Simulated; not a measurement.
# Rb4Mn2Na2O8, r2SCAN: a self-consistent calculation at fixed positions

Program: an electronic-structure code (development build), plane waves with its own PAW datasets. The cell is strained, with displaced atoms. It was generated, and needn't be a real material.

## Input

Lengths are in Å, energies in eV and positions fractional. Keys for the starting density, mixing and convergence are left out.

```yaml
crystal:
  lattice:
    - [5.86049, 0.016457, 0.084404]
    - [0.016664, 6.024073, 0.064887]
    - [-0.192004, 0.085313, 7.668804]
  atoms:
    - { symbol: Rb, position: [0.29651, 0.228783, 0.512592] }
    - { symbol: Rb, position: [0.693187, 0.751357, 0.504934] }
    - { symbol: Rb, position: [0.866501, 0.246787, 0.812149] }
    - { symbol: Rb, position: [0.143162, 0.756646, 0.172945] }
    - { symbol: Mn, position: [0.784244, 0.25497, 0.259382] }
    - { symbol: Mn, position: [0.21453, 0.751448, 0.739607] }
    - { symbol: Na, position: [0.361974, 0.24796, 0.025772] }
    - { symbol: Na, position: [0.625858, 0.757372, 0.977822] }
    - { symbol: O, position: [0.782707, 0.250631, 0.465551] }
    - { symbol: O, position: [0.196625, 0.746696, 0.525834] }
    - { symbol: O, position: [0.047376, 0.253179, 0.18914] }
    - { symbol: O, position: [0.949807, 0.760033, 0.818543] }
    - { symbol: O, position: [0.661914, 0.003397, 0.178343] }
    - { symbol: O, position: [0.365578, 0.497484, 0.81146] }
    - { symbol: O, position: [0.346509, 0.983185, 0.8102] }
    - { symbol: O, position: [0.638127, 0.47131, 0.185548] }
kpoints:
  mp_grid: { grid: [3, 3, 3], shift: [0.0, 0.0, 0.0] }
magnetization:
  spin_polarized: false
scf:
  occupations: { method: fermi_dirac }
  lower_state_search: "off"
hamiltonian:
  pseudopotentials: { kind: paw }
  xc: r2scan
basis:
  ecutwfc: 500
```

## Result

- Free energy: -28452.4637 eV per cell, -1778.2790 eV per atom (its zero depends on the PAW datasets)
- Energy extrapolated to zero smearing: -28452.2118 eV per cell
- Valence electrons: 132
- k-points at the start of the run: 14
- Spin: not polarised

Electrons near each atom are the smooth valence density's integral over a sphere (radii in Å: Rb 1.40, Mn 1.40, Na 1.40, O 0.95). The spheres may overlap, only waves up to 11 Å⁻¹ are summed, and the values aren't ionic charges.

| Atom | Electrons |
|---|---|
| Rb 1 | 7.51 |
| Rb 2 | 7.49 |
| Rb 3 | 7.48 |
| Rb 4 | 7.48 |
| Mn 5 | 17.85 |
| Mn 6 | 17.18 |
| Na 7 | 8.48 |
| Na 8 | 8.48 |
| O 9 | 5.81 |
| O 10 | 5.74 |
| O 11 | 5.76 |
| O 12 | 5.73 |
| O 13 | 5.64 |
| O 14 | 5.62 |
| O 15 | 5.71 |
| O 16 | 5.74 |

Long-wave Fourier components of the smooth valence density, as its integral over the cell times exp(-iG·r), in electrons:

| h k l | d, Å | Re | Im |
|---|---|---|---|
| 0 0 1 | 7.669 | 8.35 | 0.79 |
| 0 1 0 | 6.023 | 1.80 | -0.55 |
| 1 0 0 | 5.861 | -0.43 | -0.31 |
| 0 1 1 | 4.788 | -28.9 | 1.13 |
| 0 1 -1 | 4.687 | 29.3 | -0.50 |
| 1 0 -1 | 4.681 | -36.3 | -0.05 |
| 1 0 1 | 4.633 | 22.0 | -0.36 |
| 1 1 0 | 4.213 | 19.3 | -0.55 |
| 1 -1 0 | 4.188 | -17.4 | -0.73 |
| 0 0 2 | 3.835 | -16.8 | -2.05 |
| 1 -1 -1 | 3.712 | 3.18 | -0.18 |
| 1 1 1 | 3.704 | -14.2 | 0.05 |
| 1 1 -1 | 3.681 | -2.70 | 1.68 |
| 1 -1 1 | 3.641 | 15.6 | 2.61 |

This state isn't known to be the ground state.
